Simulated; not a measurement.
# Ag2K2F8, r2SCAN with spin-orbit coupling: a self-consistent calculation at fixed positions

Program: an electronic-structure code (development build), plane waves with its own PAW datasets. The cell is strained, with displaced atoms. It was generated, and needn't be a real material. It carries a charge of -1 e.

## Input

Lengths are in Å, energies in eV and positions fractional. Keys for the starting density, mixing and convergence are left out.

```yaml
crystal:
  lattice:
    - [0.00056, 5.886841, 0.029857]
    - [5.901224, 0.00056, 0.054254]
    - [2.897292, 2.914204, -5.858094]
  atoms:
    - { symbol: Ag, position: [0.529428, 0.965528, 0.042133] }
    - { symbol: Ag, position: [0.948115, 0.4766, 0.014262] }
    - { symbol: K, position: [0.267029, 0.233858, 0.490491] }
    - { symbol: K, position: [0.749145, 0.744047, 0.524558] }
    - { symbol: F, position: [0.827501, 0.27792, 0.744697] }
    - { symbol: F, position: [0.268785, 0.451264, 0.786305] }
    - { symbol: F, position: [0.492571, 0.953844, 0.722632] }
    - { symbol: F, position: [0.96752, 0.797085, 0.744749] }
    - { symbol: F, position: [0.743033, 0.603006, 0.216266] }
    - { symbol: F, position: [0.258226, 0.811399, 0.18586] }
    - { symbol: F, position: [0.094971, 0.264444, 0.162823] }
    - { symbol: F, position: [0.541927, 0.069322, 0.245558] }
kpoints:
  mp_grid: { grid: [4, 4, 3], shift: [0.5, 0.5, 0.5] }
magnetization:
  noncollinear: true
  spin_orbit: true
scf:
  occupations: { method: methfessel_paxton, width: 0.0728 }
hamiltonian:
  pseudopotentials: { kind: paw_fr }
  xc: r2scan
total_charge: -1
basis:
  ecutwfc: 500
```

## Result

- Free energy: -24744.1177 eV per cell, -2062.0098 eV per atom (its zero depends on the PAW datasets)
- Energy extrapolated to zero smearing: -24744.1155 eV per cell
- Valence electrons: 113
- k-points at the start of the run: 24
- Spin: spinor wavefunctions, with every site's spin moment under 0.01 μB

Electrons near each atom are the smooth valence density's integral over a sphere (radii in Å: Ag 1.40, K 1.40, F 0.96). The spheres may overlap, only waves up to 11 Å⁻¹ are summed, and the values aren't ionic charges.

| Atom | Electrons |
|---|---|
| Ag 1 | 19.75 |
| Ag 2 | 18.83 |
| K 3 | 7.88 |
| K 4 | 7.90 |
| F 5 | 6.69 |
| F 6 | 6.70 |
| F 7 | 6.68 |
| F 8 | 6.71 |
| F 9 | 6.76 |
| F 10 | 7.17 |
| F 11 | 6.82 |
| F 12 | 6.81 |

Long-wave Fourier components of the smooth valence density, as the integral over the cell of the density times exp(-iG·r), in electrons:

| h k l | d, Å | Re | Im |
|---|---|---|---|
| 0 0 1 | 5.899 | 25.4 | -3.36 |
| 0 1 0 | 5.316 | 3.66 | 1.51 |
| 1 0 0 | 5.289 | -0.71 | 6.61 |
| 1 0 1 | 5.246 | 2.10 | 10.6 |
| 0 1 1 | 5.239 | -3.47 | -4.45 |
| 1 1 1 | 4.168 | -29.6 | -0.32 |
| 1 -1 0 | 4.167 | -27.3 | 2.81 |
| 1 1 0 | 3.436 | -44.7 | -8.81 |
| 1 -1 1 | 3.413 | -39.7 | 9.57 |
| 1 -1 -1 | 3.394 | -29.7 | 2.43 |
| 1 1 2 | 3.372 | -39.5 | 4.39 |
| 0 1 -1 | 3.300 | -4.00 | 3.65 |
| 1 0 -1 | 3.285 | 4.69 | -3.87 |
| 1 0 2 | 3.255 | 4.66 | 5.59 |

A later search on this cell and these settings reached a state 13 meV per atom lower, so the state above isn't the ground state.
